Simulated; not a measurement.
# Mo4As8, LDA: a self-consistent calculation at fixed positions

Program: an electronic-structure code (development build), plane waves with its own PAW datasets. The cell is strained, with displaced atoms. It was generated, and needn't be a real material.

## Input

Lengths are in Å, energies in eV and positions fractional. Keys for the starting density, mixing and convergence are left out.

```yaml
crystal:
  lattice:
    - [0.05685, 6.441884, 0.093177]
    - [4.42673, -1.571421, -0.069424]
    - [-0.652581, 1.509031, -6.56482]
  atoms:
    - { symbol: Mo, position: [0.409822, 0.38602, 0.70437] }
    - { symbol: Mo, position: [0.911325, 0.397132, 0.697889] }
    - { symbol: Mo, position: [0.082057, 0.609033, 0.294231] }
    - { symbol: Mo, position: [0.585247, 0.616751, 0.296241] }
    - { symbol: As, position: [0.079754, 0.254527, 0.96841] }
    - { symbol: As, position: [0.592296, 0.257641, 0.965389] }
    - { symbol: As, position: [0.435545, 0.737391, 0.035634] }
    - { symbol: As, position: [0.936749, 0.734819, 0.026482] }
    - { symbol: As, position: [0.29511, 0.805981, 0.599584] }
    - { symbol: As, position: [0.794256, 0.797641, 0.611563] }
    - { symbol: As, position: [0.205335, 0.193265, 0.39116] }
    - { symbol: As, position: [0.705902, 0.203419, 0.393201] }
kpoints:
  mp_grid: { grid: [3, 4, 3], shift: [0.0, 0.0, 0.0] }
magnetization:
  spin_polarized: false
scf:
  occupations: { method: tetrahedron }
  lower_state_search: "off"
hamiltonian:
  pseudopotentials: { kind: paw }
  xc: lda
basis:
  ecutwfc: 420
```

## Result

- Free energy: -57564.0423 eV per cell, -4797.0035 eV per atom (its zero depends on the PAW datasets)
- Valence electrons: 176
- k-points at the start of the run: 19
- Spin: not polarised

Electrons near each atom are the smooth valence density's integral over a sphere (radii in Å: Mo 1.40, As 1.40). The spheres may overlap, only waves up to 11 Å⁻¹ are summed, and the values aren't ionic charges.

| Atom | Electrons |
|---|---|
| Mo 1 | 13.02 |
| Mo 2 | 13.10 |
| Mo 3 | 13.07 |
| Mo 4 | 13.04 |
| As 5 | 14.50 |
| As 6 | 14.50 |
| As 7 | 14.53 |
| As 8 | 14.55 |
| As 9 | 14.40 |
| As 10 | 14.40 |
| As 11 | 14.37 |
| As 12 | 14.41 |

Long-wave Fourier components of the smooth valence density, as its integral over the cell times exp(-iG·r), in electrons:

| h k l | d, Å | Re | Im |
|---|---|---|---|
| 0 0 1 | 6.593 | -3.58 | -0.14 |
| 1 0 0 | 6.002 | 0.73 | 0.95 |
| 1 0 1 | 4.869 | -0.49 | 1.34 |
| 0 1 0 | 4.423 | -19.6 | 0.39 |
| 1 -1 0 | 4.229 | -1.03 | -1.36 |
| 1 0 -1 | 4.104 | 1.63 | 0.41 |
| 1 -1 1 | 3.948 | 1.59 | 1.95 |
| 0 1 -1 | 3.836 | -11.4 | 0.06 |
| 0 1 1 | 3.529 | -0.92 | -0.15 |
| 0 0 2 | 3.296 | 20.4 | 0.06 |
| 1 -1 -1 | 3.267 | -1.14 | 0.40 |
| 1 1 0 | 3.133 | -0.32 | -1.64 |
| 1 0 2 | 3.122 | 0.18 | -0.08 |
| 2 0 0 | 3.001 | 3.75 | -2.62 |

This state isn't known to be the ground state.
